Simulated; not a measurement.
# PICa2, PBE: a self-consistent calculation at fixed positions

Program: an electronic-structure code (development build), plane waves with its own PAW datasets. The cell is a known structure type with other elements put in, then strained and with its atoms displaced. It was generated, and needn't be a real material.

## Input

Lengths are in Å, energies in eV and positions fractional. Keys for the starting density, mixing and convergence are left out.

```yaml
crystal:
  lattice:
    - [2.130799, 3.730606, -0.002902]
    - [-2.142304, 3.737248, -0.015136]
    - [-2.117795, 1.230362, 7.172123]
  atoms:
    - { symbol: P, position: [0.522617, 0.992529, 0.495788] }
    - { symbol: I, position: [0.958819, 0.065352, 0.986036] }
    - { symbol: Ca, position: [0.261002, 0.619183, 0.700184] }
    - { symbol: Ca, position: [0.729106, 0.442232, 0.341007] }
kpoints:
  mp_grid: { grid: [5, 5, 3], shift: [0.5, 0.5, 0.5] }
magnetization:
  spin_polarized: false
scf:
  occupations: { method: fermi_dirac }
  lower_state_search: "off"
hamiltonian:
  pseudopotentials: { kind: paw }
  xc: pbe
basis:
  ecutwfc: 420
```

## Result

- Free energy: -11907.3021 eV per cell, -2976.8255 eV per atom (its zero depends on the PAW datasets)
- Energy extrapolated to zero smearing: -11907.3021 eV per cell
- Valence electrons: 42
- k-points at the start of the run: 38
- Spin: not polarised

Electrons near each atom are the smooth valence density's integral over a sphere (radii in Å: P 1.39, I 1.40, Ca 1.40). The spheres may overlap, only waves up to 11 Å⁻¹ are summed, and the values aren't ionic charges.

| Atom | Electrons |
|---|---|
| P 1 | 4.66 |
| I 2 | 15.17 |
| Ca 3 | 8.52 |
| Ca 4 | 8.57 |

Long-wave Fourier components of the smooth valence density, as the integral over the cell of the density times exp(-iG·r), in electrons:

| h k l | d, Å | Re | Im |
|---|---|---|---|
| 0 0 1 | 7.181 | 3.42 | 2.20 |
| 1 1 0 | 3.682 | 16.8 | -2.79 |
| 0 1 1 | 3.655 | 7.03 | -3.53 |
| 1 0 0 | 3.652 | 7.37 | 3.38 |
| 0 0 2 | 3.591 | 6.31 | 4.30 |
| 1 1 1 | 3.523 | 2.21 | 2.67 |
| 0 1 0 | 3.519 | 2.58 | -2.41 |
| 1 0 -1 | 3.500 | 3.16 | -0.21 |
| 1 1 -1 | 3.076 | 17.2 | -2.86 |
| 1 0 1 | 3.055 | 22.3 | 2.19 |
| 0 1 2 | 3.047 | 21.6 | -6.86 |
| 0 1 -1 | 2.823 | 15.9 | -5.21 |
| 1 1 2 | 2.815 | 10.2 | -0.69 |
| 1 0 -2 | 2.805 | 16.5 | 3.62 |

This state isn't known to be the ground state.
